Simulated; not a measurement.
# Rh4Ho4, PBE: a self-consistent calculation at fixed positions

Program: an electronic-structure code (development build), plane waves with its own PAW datasets. The cell is strained, with displaced atoms. It was generated, and needn't be a real material.

## Input

Lengths are in Å, energies in eV and positions fractional. Keys for the starting density, mixing and convergence are left out.

```yaml
crystal:
  lattice:
    - [6.697357, 3.483953, -0.020198]
    - [-0.014546, 6.997, -0.000495]
    - [-0.009975, -0.000247, 3.467894]
  atoms:
    - { symbol: Rh, position: [0.255532, 0.135429, 0.458267] }
    - { symbol: Rh, position: [0.243488, 0.654437, 0.493384] }
    - { symbol: Rh, position: [0.716003, 0.397801, 0.406994] }
    - { symbol: Rh, position: [0.774144, 0.857042, 0.428008] }
    - { symbol: Ho, position: [0.041062, 0.994406, 0.102949] }
    - { symbol: Ho, position: [0.971461, 0.469904, 0.958904] }
    - { symbol: Ho, position: [0.460718, 0.245046, 0.935747] }
    - { symbol: Ho, position: [0.468195, 0.779098, 0.010945] }
kpoints:
  mp_grid: { grid: [3, 3, 5], shift: [0.0, 0.0, 0.0] }
magnetization:
  spin_polarized: false
scf:
  occupations: { method: fermi_dirac }
  lower_state_search: "off"
hamiltonian:
  pseudopotentials: { kind: paw }
  xc: pbe
basis:
  ecutwfc: 420
```

## Result

- Free energy: -70882.6360 eV per cell, -8860.3295 eV per atom (its zero depends on the PAW datasets)
- Energy extrapolated to zero smearing: -70881.3160 eV per cell
- Valence electrons: 152
- k-points at the start of the run: 23
- Spin: not polarised

Electrons near each atom are the smooth valence density's integral over a sphere (radii in Å: Rh 1.40, Ho 1.40). The spheres may overlap, only waves up to 11 Å⁻¹ are summed, and the values aren't ionic charges.

| Atom | Electrons |
|---|---|
| Rh 1 | 16.49 |
| Rh 2 | 16.24 |
| Rh 3 | 16.16 |
| Rh 4 | 16.07 |
| Ho 5 | 19.27 |
| Ho 6 | 19.10 |
| Ho 7 | 19.11 |
| Ho 8 | 19.18 |

Long-wave Fourier components of the smooth valence density, as its integral over the cell times exp(-iG·r), in electrons:

| h k l | d, Å | Re | Im |
|---|---|---|---|
| 1 0 0 | 6.705 | -0.82 | -10.3 |
| 0 1 0 | 6.214 | 3.02 | 0.80 |
| 1 1 0 | 6.192 | -2.41 | -10.9 |
| 1 -1 0 | 3.774 | 1.04 | -12.3 |
| 2 1 0 | 3.760 | 0.87 | -9.32 |
| 1 2 0 | 3.498 | 8.92 | 13.2 |
| 0 0 1 | 3.468 | 10.4 | -15.9 |
| 2 0 0 | 3.352 | 7.32 | 9.04 |
| 0 2 0 | 3.107 | -4.92 | 10.3 |
| 2 2 0 | 3.096 | 3.19 | -5.01 |
| 1 0 -1 | 3.088 | -7.40 | 4.89 |
| 1 0 1 | 3.073 | 4.06 | -11.7 |
| 0 1 1 | 3.031 | 6.81 | -16.0 |
| 1 1 -1 | 3.029 | 3.00 | 2.48 |

This state isn't known to be the ground state.
